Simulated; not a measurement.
# Se4Be2, a composed functional: a self-consistent calculation at fixed positions

Program: an electronic-structure code (development build), plane waves with its own PAW datasets. The cell is disordered. It was generated, and needn't be a real material.

## Input

Lengths are in Å, energies in eV and positions fractional. Keys for the starting density, mixing and convergence are left out.

```yaml
crystal:
  lattice:
    - [4.622024, 0.310701, 0.452381]
    - [0.193728, 5.572535, 0.434237]
    - [-0.066079, 0.394385, 4.975576]
  atoms:
    - { symbol: Se, position: [0.665452, 0.178586, 0.649485] }
    - { symbol: Se, position: [0.166547, 0.415757, 0.384501] }
    - { symbol: Se, position: [0.661902, 0.746561, 0.276551] }
    - { symbol: Se, position: [0.367948, 0.609647, 0.837525] }
    - { symbol: Be, position: [0.149086, 0.099071, 0.929696] }
    - { symbol: Be, position: [0.128579, 0.928321, 0.433824] }
kpoints:
  mp_grid: { grid: [4, 4, 4], shift: [0.5, 0.0, 0.5] }
magnetization:
  spin_polarized: false
scf:
  occupations: { method: fermi_dirac }
  lower_state_search: "off"
hamiltonian:
  pseudopotentials: { kind: paw }
  xc: { exchange: { rpbe: 0.54, b88: 0.46 }, correlation: lyp }
basis:
  ecutwfc: 420
```

## Result

- Free energy: -22092.1758 eV per cell, -3682.0293 eV per atom (its zero depends on the PAW datasets)
- Energy extrapolated to zero smearing: -22092.1152 eV per cell
- Valence electrons: 68
- k-points at the start of the run: 32
- Spin: not polarised

Electrons near each atom are the smooth valence density's integral over a sphere (radii in Å: Se 1.40, Be 1.31). The spheres may overlap, only waves up to 11 Å⁻¹ are summed, and the values aren't ionic charges.

| Atom | Electrons |
|---|---|
| Se 1 | 14.83 |
| Se 2 | 14.77 |
| Se 3 | 14.75 |
| Se 4 | 14.74 |
| Be 5 | 1.22 |
| Be 6 | 1.35 |

Long-wave Fourier components of the smooth valence density, as its integral over the cell times exp(-iG·r), in electrons:

| h k l | d, Å | Re | Im |
|---|---|---|---|
| 0 1 0 | 5.499 | -14.9 | 3.03 |
| 0 0 1 | 4.918 | -13.3 | 0.16 |
| 1 0 0 | 4.614 | -14.7 | -0.03 |
| 0 1 1 | 3.968 | 10.6 | 16.3 |
| 1 1 0 | 3.715 | -1.21 | 10.2 |
| 1 0 1 | 3.495 | -1.78 | -14.1 |
| 0 1 -1 | 3.423 | -10.2 | 8.78 |
| 1 -1 0 | 3.378 | -0.20 | 27.3 |
| 1 0 -1 | 3.248 | -6.16 | 4.63 |
| 1 1 1 | 3.220 | -0.61 | 22.2 |
| 1 -1 -1 | 2.834 | 1.22 | 14.2 |
| 1 1 -1 | 2.761 | 19.9 | -34.8 |
| 0 2 0 | 2.749 | -9.24 | -9.62 |
| 1 -1 1 | 2.738 | 8.70 | -18.9 |

This state isn't known to be the ground state.
